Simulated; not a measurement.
# Pd4TlZnSe, r2SCAN with spin-orbit coupling: a self-consistent calculation at fixed positions

Program: an electronic-structure code (development build), plane waves with its own PAW datasets. The cell is a crystal's, with a point defect. It was generated, and needn't be a real material.

## Input

Lengths are in Å, energies in eV and positions fractional. Keys for the starting density, mixing and convergence are left out.

```yaml
crystal:
  lattice:
    - [4.189736, 0.044128, -0.094024]
    - [0.044128, 4.235744, 0.012146]
    - [-0.16514, 0.021332, 7.397869]
  atoms:
    - { symbol: Pd, position: [0.506108, 0.999844, 0.724857], spin: 1, spin_axis: [-0.02232, 0.00288, 0.99975] }
    - { symbol: Tl, position: [0.008081, 0.496841, 0.723165] }
    - { symbol: Pd, position: [0.485841, 0.001662, 0.275992], spin: 1, spin_axis: [-0.02232, 0.00288, 0.99975] }
    - { symbol: Pd, position: [0.999297, 0.506235, 0.275459], spin: 1, spin_axis: [-0.02232, 0.00288, 0.99975] }
    - { symbol: Pd, position: [0.0109, 0.994674, 0.003574], spin: 1, spin_axis: [-0.02232, 0.00288, 0.99975] }
    - { symbol: Zn, position: [0.489605, 0.504963, 0.002467] }
    - { symbol: Se, position: [0.987388, 0.001901, 0.498007] }
kpoints:
  mp_grid: { grid: [4, 4, 3], shift: [0.0, 0.0, 0.5] }
magnetization:
  noncollinear: true
  spin_orbit: true
scf:
  occupations: { method: gaussian, width: 0.0874 }
hamiltonian:
  pseudopotentials: { kind: paw_fr }
  xc: r2scan
basis:
  ecutwfc: 500
```

## Result

- Free energy: -48138.3506 eV per cell, -6876.9072 eV per atom (its zero depends on the PAW datasets)
- Energy extrapolated to zero smearing: -48138.3450 eV per cell
- Valence electrons: 113
- k-points at the start of the run: 48
- Spin: spinor wavefunctions, with every site's spin moment under 0.01 μB

Electrons near each atom are the smooth valence density's integral over a sphere (radii in Å: Pd 1.40, Tl 1.40, Zn 1.40, Se 1.40). The spheres may overlap, only waves up to 11 Å⁻¹ are summed, and the values aren't ionic charges.

| Atom | Electrons |
|---|---|
| Pd 1 | 17.23 |
| Tl 2 | 11.42 |
| Pd 3 | 17.16 |
| Pd 4 | 17.17 |
| Pd 5 | 17.16 |
| Zn 6 | 11.03 |
| Se 7 | 15.16 |

Long-wave Fourier components of the smooth valence density, as its integral over the cell times exp(-iG·r), in electrons:

| h k l | d, Å | Re | Im |
|---|---|---|---|
| 0 0 1 | 7.392 | 3.11 | -5.87 |
| 0 1 0 | 4.235 | 22.6 | 0.88 |
| 1 0 0 | 4.186 | 12.2 | -1.72 |
| 1 0 -1 | 3.715 | -6.05 | 3.02 |
| 0 0 2 | 3.696 | -11.2 | 0.99 |
| 0 1 1 | 3.685 | -8.22 | 5.61 |
| 0 1 -1 | 3.664 | -9.29 | -3.90 |
| 1 0 1 | 3.574 | -8.40 | -7.60 |
| 1 1 0 | 3.009 | -11.1 | 0.75 |
| 1 -1 0 | 2.946 | -10.8 | -0.11 |
| 1 0 -2 | 2.834 | 17.5 | -0.95 |
| 1 1 -1 | 2.814 | 16.2 | -4.87 |
| 0 1 2 | 2.794 | 8.72 | -0.95 |
| 0 1 -2 | 2.776 | 8.88 | 1.56 |

This state isn't known to be the ground state.
